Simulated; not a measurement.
# O, a composed functional: a self-consistent calculation at fixed positions

Program: an electronic-structure code (development build), plane waves with its own PAW datasets. The system is an isolated atom, molecule or cluster in a periodic box.

## Input

Lengths are in Å, energies in eV and positions fractional. Keys for the starting density, mixing and convergence are left out.

```yaml
crystal:
  lattice:
    - [10.24107, 0.0, 0.0]
    - [0.0, 10.602132, 0.0]
    - [0.0, 0.0, 9.364256]
  atoms:
    - { symbol: O, position: [0.899859, 0.983865, 0.804962] }
kpoints:
  mp_grid: { grid: [1, 1, 1], shift: [0.0, 0.0, 0.0] }
magnetization:
  spin_polarized: false
scf:
  occupations: { method: fermi_dirac }
  lower_state_search: "off"
hamiltonian:
  pseudopotentials: { kind: paw }
  xc: { exchange: { b88: 0.74, pbe: 0.26 }, correlation: pbe }
basis:
  ecutwfc: 420
```

## Result

- Free energy: -561.3213 eV per cell, -561.3213 eV per atom (its zero depends on the PAW datasets)
- Energy extrapolated to zero smearing: -561.1304 eV per cell
- Valence electrons: 6
- k-points at the start of the run: 1
- Spin: not polarised

Electrons near each atom are the smooth valence density's integral over a sphere (radii in Å: O 0.95). The spheres may overlap, only waves up to 11 Å⁻¹ are summed, and the values aren't ionic charges.

| Atom | Electrons |
|---|---|
| O 1 | 5.01 |

Long-wave Fourier components of the smooth valence density, as its integral over the cell times exp(-iG·r), in electrons:

| h k l | d, Å | Re | Im |
|---|---|---|---|
| 0 1 0 | 10.602 | 5.78 | 0.59 |
| 1 0 0 | 10.241 | 4.69 | 3.41 |
| 0 0 1 | 9.364 | 1.95 | 5.42 |
| 1 1 0 | 7.366 | 4.19 | 3.75 |
| 1 -1 0 | 7.366 | 4.86 | 2.83 |
| 0 1 1 | 7.019 | 1.35 | 5.42 |
| 0 1 -1 | 7.019 | 2.41 | -5.04 |
| 1 0 1 | 6.911 | -1.56 | 5.35 |
| 1 0 -1 | 6.911 | 4.61 | -3.13 |
| 1 1 1 | 5.789 | -2.03 | 5.01 |
| 1 1 -1 | 5.789 | 4.76 | -2.57 |
| 1 -1 1 | 5.789 | -0.98 | 5.32 |
| 1 -1 -1 | 5.789 | 4.15 | -3.48 |
| 0 2 0 | 5.301 | 5.20 | 1.07 |

This state isn't known to be the ground state.
